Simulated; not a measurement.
# Os2P4, PBE: a self-consistent calculation at fixed positions

Program: an electronic-structure code (development build), plane waves with its own PAW datasets. The cell is strained, with displaced atoms. It was generated, and needn't be a real material.

## Input

Lengths are in Å, energies in eV and positions fractional. Keys for the starting density, mixing and convergence are left out.

```yaml
crystal:
  lattice:
    - [5.224654, -0.031018, 0.070029]
    - [-0.035888, 6.010864, -0.017071]
    - [0.040062, -0.008441, 2.982981]
  atoms:
    - { symbol: Os, position: [0.986157, 0.973086, 0.009457] }
    - { symbol: Os, position: [0.492552, 0.507078, 0.560491] }
    - { symbol: P, position: [0.162037, 0.366356, 0.007877] }
    - { symbol: P, position: [0.850544, 0.567904, 0.976749] }
    - { symbol: P, position: [0.720434, 0.120903, 0.449004] }
    - { symbol: P, position: [0.324088, 0.907088, 0.524762] }
kpoints:
  mp_grid: { grid: [4, 3, 6], shift: [0.5, 0.0, 0.5] }
magnetization:
  spin_polarized: false
scf:
  occupations: { method: fermi_dirac }
  lower_state_search: "off"
hamiltonian:
  pseudopotentials: { kind: paw }
  xc: pbe
basis:
  ecutwfc: 420
```

## Result

- Free energy: -25792.1837 eV per cell, -4298.6973 eV per atom (its zero depends on the PAW datasets)
- Energy extrapolated to zero smearing: -25792.1697 eV per cell
- Valence electrons: 52
- k-points at the start of the run: 36
- Spin: not polarised

Electrons near each atom are the smooth valence density's integral over a sphere (radii in Å: Os 1.40, P 1.39). The spheres may overlap, only waves up to 11 Å⁻¹ are summed, and the values aren't ionic charges.

| Atom | Electrons |
|---|---|
| Os 1 | 15.43 |
| Os 2 | 15.02 |
| P 3 | 5.07 |
| P 4 | 5.07 |
| P 5 | 5.18 |
| P 6 | 4.81 |

Long-wave Fourier components of the smooth valence density, as the integral over the cell of the density times exp(-iG·r), in electrons:

| h k l | d, Å | Re | Im |
|---|---|---|---|
| 0 1 0 | 6.011 | -0.24 | 1.18 |
| 1 0 0 | 5.223 | 1.62 | 0.69 |
| 1 -1 0 | 3.966 | 18.4 | 0.32 |
| 1 1 0 | 3.920 | 19.0 | 1.66 |
| 0 2 0 | 3.005 | 19.2 | 2.44 |
| 0 0 1 | 2.982 | 0.77 | 2.75 |
| 0 1 -1 | 2.677 | 11.8 | 4.50 |
| 0 1 1 | 2.666 | 10.7 | -3.05 |
| 1 0 1 | 2.620 | 17.8 | -2.47 |
| 1 -2 0 | 2.618 | -3.79 | -2.28 |
| 2 0 0 | 2.611 | 12.5 | 2.65 |
| 1 2 0 | 2.592 | 3.33 | 3.60 |
| 1 0 -1 | 2.560 | 16.1 | 4.13 |
| 1 -1 1 | 2.411 | 2.25 | 1.07 |

This state isn't known to be the ground state.
